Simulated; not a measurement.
# OH2, r2SCAN: a self-consistent calculation at fixed positions

Program: an electronic-structure code (development build), plane waves with its own PAW datasets. The system is an isolated atom, molecule or cluster in a periodic box.

## Input

Lengths are in Å, energies in eV and positions fractional. Keys for the starting density, mixing and convergence are left out.

```yaml
crystal:
  lattice:
    - [10.348849, 0.0, 0.0]
    - [0.0, 10.50441, 0.0]
    - [0.0, 0.0, 10.67564]
  atoms:
    - { symbol: O, position: [0.538075217, 0.470941591, 0.504330412] }
    - { symbol: H, position: [0.514887605, 0.544915911, 0.552215145] }
    - { symbol: H, position: [0.461924783, 0.455084089, 0.447784855] }
kpoints:
  mp_grid: { grid: [1, 1, 1], shift: [0.0, 0.0, 0.0] }
magnetization:
  spin_polarized: false
scf:
  occupations: { method: gaussian, width: 0.0253 }
  lower_state_search: "off"
hamiltonian:
  pseudopotentials: { kind: paw }
  xc: r2scan
basis:
  ecutwfc: 500
```

## Result

- Free energy: -600.3197 eV per cell, -200.1066 eV per atom (its zero depends on the PAW datasets)
- Energy extrapolated to zero smearing: -600.3197 eV per cell
- Valence electrons: 8
- k-points at the start of the run: 1
- Spin: not polarised

Electrons near each atom are the smooth valence density's integral over a sphere (radii in Å: O 0.95, H 0.66). The spheres may overlap, only waves up to 11 Å⁻¹ are summed, and the values aren't ionic charges.

| Atom | Electrons |
|---|---|
| O 1 | 5.95 |
| H 2 | 1.07 |
| H 3 | 0.96 |

Long-wave Fourier components of the smooth valence density, as its integral over the cell times exp(-iG·r), in electrons:

| h k l | d, Å | Re | Im |
|---|---|---|---|
| 0 0 1 | 10.676 | -7.68 | 0.17 |
| 0 1 0 | 10.504 | -7.59 | -1.17 |
| 1 0 0 | 10.349 | -7.53 | 1.43 |
| 0 1 1 | 7.487 | 7.25 | 0.97 |
| 0 1 -1 | 7.487 | 7.33 | 1.29 |
| 1 0 1 | 7.431 | 7.16 | -1.55 |
| 1 0 -1 | 7.431 | 7.32 | -1.21 |
| 1 1 0 | 7.372 | 7.36 | -0.27 |
| 1 -1 0 | 7.372 | 6.94 | -2.45 |
| 1 1 1 | 6.066 | -6.96 | 0.43 |
| 1 1 -1 | 6.066 | -7.20 | 0.09 |
| 1 -1 1 | 6.066 | -6.63 | 2.52 |
| 1 -1 -1 | 6.066 | -6.70 | 2.24 |
| 0 0 2 | 5.338 | 6.83 | -0.32 |

This state isn't known to be the ground state.
